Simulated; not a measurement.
# Ru2AlNb, r2SCAN: a self-consistent calculation at fixed positions

Program: an electronic-structure code (development build), plane waves with its own PAW datasets. The cell is disordered. It was generated, and needn't be a real material.

## Input

Lengths are in Å, energies in eV and positions fractional. Keys for the starting density, mixing and convergence are left out.

```yaml
crystal:
  lattice:
    - [4.037957, 0.296538, -0.052209]
    - [-0.379236, 4.212022, -0.782608]
    - [-0.667147, -0.052265, 3.650833]
  atoms:
    - { symbol: Ru, position: [0.932658, 0.169516, 0.667126] }
    - { symbol: Ru, position: [0.925505, 0.730948, 0.033278] }
    - { symbol: Al, position: [0.422923, 0.067761, 0.212284] }
    - { symbol: Nb, position: [0.358009, 0.600442, 0.581908] }
kpoints:
  mp_grid: { grid: [5, 4, 5], shift: [0.0, 0.5, 0.5] }
magnetization:
  spin_polarized: false
scf:
  occupations: { method: fermi_dirac, width: 0.1392 }
  lower_state_search: "off"
hamiltonian:
  pseudopotentials: { kind: paw }
  xc: r2scan
basis:
  ecutwfc: 500
```

## Result

- Free energy: -16884.4719 eV per cell, -4221.1180 eV per atom (its zero depends on the PAW datasets)
- Energy extrapolated to zero smearing: -16884.3555 eV per cell
- Valence electrons: 48
- k-points at the start of the run: 50
- Spin: not polarised

Electrons near each atom are the smooth valence density's integral over a sphere (radii in Å: Ru 1.40, Al 1.40, Nb 1.40). The spheres may overlap, only waves up to 11 Å⁻¹ are summed, and the values aren't ionic charges.

| Atom | Electrons |
|---|---|
| Ru 1 | 15.38 |
| Ru 2 | 15.58 |
| Al 3 | 2.78 |
| Nb 4 | 11.58 |

Long-wave Fourier components of the smooth valence density, as the integral over the cell of the density times exp(-iG·r), in electrons:

| h k l | d, Å | Re | Im |
|---|---|---|---|
| 0 1 0 | 4.228 | -1.64 | 6.27 |
| 1 0 0 | 3.968 | 14.9 | 2.82 |
| 0 0 1 | 3.580 | -1.47 | 10.4 |
| 0 1 -1 | 3.018 | -5.76 | 9.14 |
| 1 -1 0 | 2.968 | 4.03 | 6.81 |
| 1 0 -1 | 2.967 | 7.74 | 2.53 |
| 1 1 0 | 2.824 | 7.98 | 3.76 |
| 1 1 -1 | 2.571 | -17.4 | -1.62 |
| 0 1 1 | 2.515 | 7.03 | 9.83 |
| 1 0 1 | 2.429 | 5.98 | 8.40 |
| 1 -1 -1 | 2.308 | 11.8 | -14.4 |
| 1 -1 1 | 2.263 | -7.75 | -13.7 |
| 0 2 0 | 2.114 | -8.35 | -10.6 |
| 0 2 -1 | 1.986 | -10.6 | 5.02 |

This state isn't known to be the ground state.
